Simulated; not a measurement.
# H3MgK, PBE: a self-consistent calculation at fixed positions

Program: an electronic-structure code (development build), plane waves with its own PAW datasets. The cell is strained, with displaced atoms. It was generated, and needn't be a real material.

## Input

Lengths are in Å, energies in eV and positions fractional. Keys for the starting density, mixing and convergence are left out.

```yaml
crystal:
  lattice:
    - [4.058066, 0.027979, 0.003274]
    - [0.027979, 4.022749, -0.020911]
    - [0.003274, -0.020911, 4.014315]
  atoms:
    - { symbol: H, position: [0.009475, 0.519554, 0.495354] }
    - { symbol: H, position: [0.479977, 0.009122, 0.494222] }
    - { symbol: H, position: [0.509745, 0.497948, 0.986606] }
    - { symbol: Mg, position: [0.49687, 0.470765, 0.496453] }
    - { symbol: K, position: [0.010577, 0.994534, 0.016216] }
kpoints:
  mp_grid: { grid: [5, 5, 5], shift: [0.5, 0.5, 0.5] }
magnetization:
  spin_polarized: false
scf:
  occupations: { method: fermi_dirac }
  lower_state_search: "off"
hamiltonian:
  pseudopotentials: { kind: paw }
  xc: pbe
basis:
  ecutwfc: 420
```

## Result

- Free energy: -3510.4255 eV per cell, -702.0851 eV per atom (its zero depends on the PAW datasets)
- Energy extrapolated to zero smearing: -3510.4255 eV per cell
- Valence electrons: 22
- k-points at the start of the run: 63
- Spin: not polarised

Electrons near each atom are the smooth valence density's integral over a sphere (radii in Å: H 0.66, Mg 1.40, K 1.40). The spheres may overlap, only waves up to 11 Å⁻¹ are summed, and the values aren't ionic charges.

| Atom | Electrons |
|---|---|
| H 1 | 0.66 |
| H 2 | 0.67 |
| H 3 | 0.66 |
| Mg 4 | 8.99 |
| K 5 | 7.86 |

Long-wave Fourier components of the smooth valence density, as its integral over the cell times exp(-iG·r), in electrons:

| h k l | d, Å | Re | Im |
|---|---|---|---|
| 1 0 0 | 4.058 | -2.58 | -0.70 |
| 0 1 0 | 4.022 | -2.44 | -1.20 |
| 0 0 1 | 4.014 | -2.61 | -0.80 |
| 1 1 0 | 2.877 | 10.9 | 1.33 |
| 0 1 -1 | 2.856 | 10.8 | 1.80 |
| 1 0 1 | 2.856 | 10.9 | -0.38 |
| 1 0 -1 | 2.851 | 11.0 | 0.41 |
| 1 -1 0 | 2.837 | 10.8 | -1.87 |
| 0 1 1 | 2.827 | 10.7 | 0.97 |
| 1 1 -1 | 2.345 | -0.52 | -1.09 |
| 1 1 1 | 2.331 | -0.51 | -1.94 |
| 1 -1 1 | 2.326 | -0.67 | 0.34 |
| 1 -1 -1 | 2.308 | -0.59 | 1.18 |
| 2 0 0 | 2.029 | 10.3 | -0.17 |

This state isn't known to be the ground state.
